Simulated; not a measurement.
# Al4O8, PBE: a self-consistent calculation at fixed positions

Program: an electronic-structure code (development build), plane waves with its own PAW datasets. The cell matches entry 9011413 of the Crystallography Open Database, at 1.029 times its volume per atom.

## Input

Lengths are in Å, energies in eV and positions fractional. Keys for the starting density, mixing and convergence are left out.

```yaml
crystal:
  lattice:
    - [4.462252, 0.0, 0.0]
    - [0.0, 9.530239, 0.0]
    - [0.0, 0.0, 2.867148]
  atoms:
    - { symbol: Al, position: [0.952, 0.146, 0.25] }
    - { symbol: Al, position: [0.048, 0.854, 0.75] }
    - { symbol: Al, position: [0.452, 0.354, 0.75] }
    - { symbol: Al, position: [0.548, 0.646, 0.25] }
    - { symbol: O, position: [0.287, 0.801, 0.25] }
    - { symbol: O, position: [0.713, 0.199, 0.75] }
    - { symbol: O, position: [0.787, 0.699, 0.75] }
    - { symbol: O, position: [0.213, 0.301, 0.25] }
    - { symbol: O, position: [0.802, 0.944, 0.25] }
    - { symbol: O, position: [0.198, 0.056, 0.75] }
    - { symbol: O, position: [0.302, 0.556, 0.75] }
    - { symbol: O, position: [0.698, 0.444, 0.25] }
kpoints:
  mp_grid: { grid: [4, 2, 6], shift: [0.0, 0.5, 0.0] }
magnetization:
  spin_polarized: false
scf:
  occupations: { method: fermi_dirac }
  lower_state_search: "off"
hamiltonian:
  pseudopotentials: { kind: paw }
  xc: pbe
basis:
  ecutwfc: 420
```

## Result

- Free energy: -6694.1393 eV per cell, -557.8449 eV per atom (its zero depends on the PAW datasets)
- Energy extrapolated to zero smearing: -6693.9764 eV per cell
- Valence electrons: 60
- k-points at the start of the run: 12
- Spin: not polarised

Electrons near each atom are the smooth valence density's integral over a sphere (radii in Å: Al 1.40, O 0.95). The spheres may overlap, only waves up to 11 Å⁻¹ are summed, and the values aren't ionic charges.

| Atom | Electrons |
|---|---|
| Al 1 | 3.59 |
| Al 2 | 3.59 |
| Al 3 | 3.59 |
| Al 4 | 3.59 |
| O 5 | 5.77 |
| O 6 | 5.77 |
| O 7 | 5.77 |
| O 8 | 5.77 |
| O 9 | 5.56 |
| O 10 | 5.56 |
| O 11 | 5.56 |
| O 12 | 5.56 |

Long-wave Fourier components of the smooth valence density, as its integral over the cell times exp(-iG·r), in electrons:

| h k l | d, Å | Re | Im |
|---|---|---|---|
| 0 2 0 | 4.765 | -2.39 | 0.00 |
| 1 1 0 | 4.041 | 7.04 | 0.00 |
| 1 -1 0 | 4.041 | 7.04 | 0.00 |
| 1 2 0 | 3.257 | 0.29 | 0.00 |
| 1 -2 0 | 3.257 | -0.29 | 0.00 |
| 1 3 0 | 2.588 | 4.71 | 0.00 |
| 1 -3 0 | 2.588 | 4.71 | 0.00 |
| 0 2 1 | 2.457 | 18.5 | 0.00 |
| 0 2 -1 | 2.457 | -18.5 | 0.00 |
| 1 0 1 | 2.412 | -0.67 | 0.00 |
| 1 0 -1 | 2.412 | 0.67 | 0.00 |
| 0 4 0 | 2.383 | 6.42 | 0.00 |
| 1 1 1 | 2.338 | -1.71 | 0.00 |
| 1 1 -1 | 2.338 | 1.71 | 0.00 |

This state isn't known to be the ground state.
